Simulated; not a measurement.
# KP2Mn2, PBE: a self-consistent calculation at fixed positions

Program: an electronic-structure code (development build), plane waves with its own PAW datasets. The cell is a known structure type with other elements put in, then strained and with its atoms displaced. It was generated, and needn't be a real material.

## Input

Lengths are in Å, energies in eV and positions fractional. Keys for the starting density, mixing and convergence are left out.

```yaml
crystal:
  lattice:
    - [-0.005857, 3.965734, 0.012913]
    - [3.956235, -0.005857, 0.018185]
    - [1.945772, 1.959049, -6.443138]
  atoms:
    - { symbol: K, position: [0.995231, 0.973875, 0.019215] }
    - { symbol: P, position: [0.390871, 0.376237, 0.278632] }
    - { symbol: P, position: [0.625181, 0.653418, 0.696352] }
    - { symbol: Mn, position: [0.835728, 0.220725, 0.489984] }
    - { symbol: Mn, position: [0.234687, 0.768532, 0.517515] }
kpoints:
  mp_grid: { grid: [5, 5, 3], shift: [0.5, 0.5, 0.5] }
magnetization:
  spin_polarized: false
scf:
  occupations: { method: fermi_dirac }
  lower_state_search: "off"
hamiltonian:
  pseudopotentials: { kind: paw }
  xc: pbe
basis:
  ecutwfc: 420
```

## Result

- Free energy: -10847.6848 eV per cell, -2169.5370 eV per atom (its zero depends on the PAW datasets)
- Energy extrapolated to zero smearing: -10847.5458 eV per cell
- Valence electrons: 49
- k-points at the start of the run: 38
- Spin: not polarised

Electrons near each atom are the smooth valence density's integral over a sphere (radii in Å: K 1.40, P 1.39, Mn 1.40). The spheres may overlap, only waves up to 11 Å⁻¹ are summed, and the values aren't ionic charges.

| Atom | Electrons |
|---|---|
| K 1 | 7.86 |
| P 2 | 4.55 |
| P 3 | 4.70 |
| Mn 4 | 14.68 |
| Mn 5 | 14.70 |

Long-wave Fourier components of the smooth valence density, as its integral over the cell times exp(-iG·r), in electrons:

| h k l | d, Å | Re | Im |
|---|---|---|---|
| 0 0 1 | 6.458 | -21.8 | -0.45 |
| 1 0 0 | 3.798 | 9.29 | -1.24 |
| 0 1 0 | 3.792 | 6.07 | 1.43 |
| 1 0 1 | 3.784 | -1.67 | 0.71 |
| 0 1 1 | 3.773 | -2.58 | 0.25 |
| 0 0 2 | 3.229 | 23.0 | -2.87 |
| 0 1 -1 | 2.926 | 6.34 | 0.77 |
| 1 0 -1 | 2.926 | -0.29 | 1.99 |
| 1 0 2 | 2.908 | 10.8 | -1.44 |
| 0 1 2 | 2.900 | 14.4 | -0.25 |
| 1 -1 0 | 2.805 | -9.40 | 4.03 |
| 1 1 1 | 2.797 | -11.7 | 4.33 |
| 1 1 0 | 2.577 | 22.2 | -2.63 |
| 1 -1 1 | 2.575 | 19.9 | -6.01 |

This state isn't known to be the ground state.
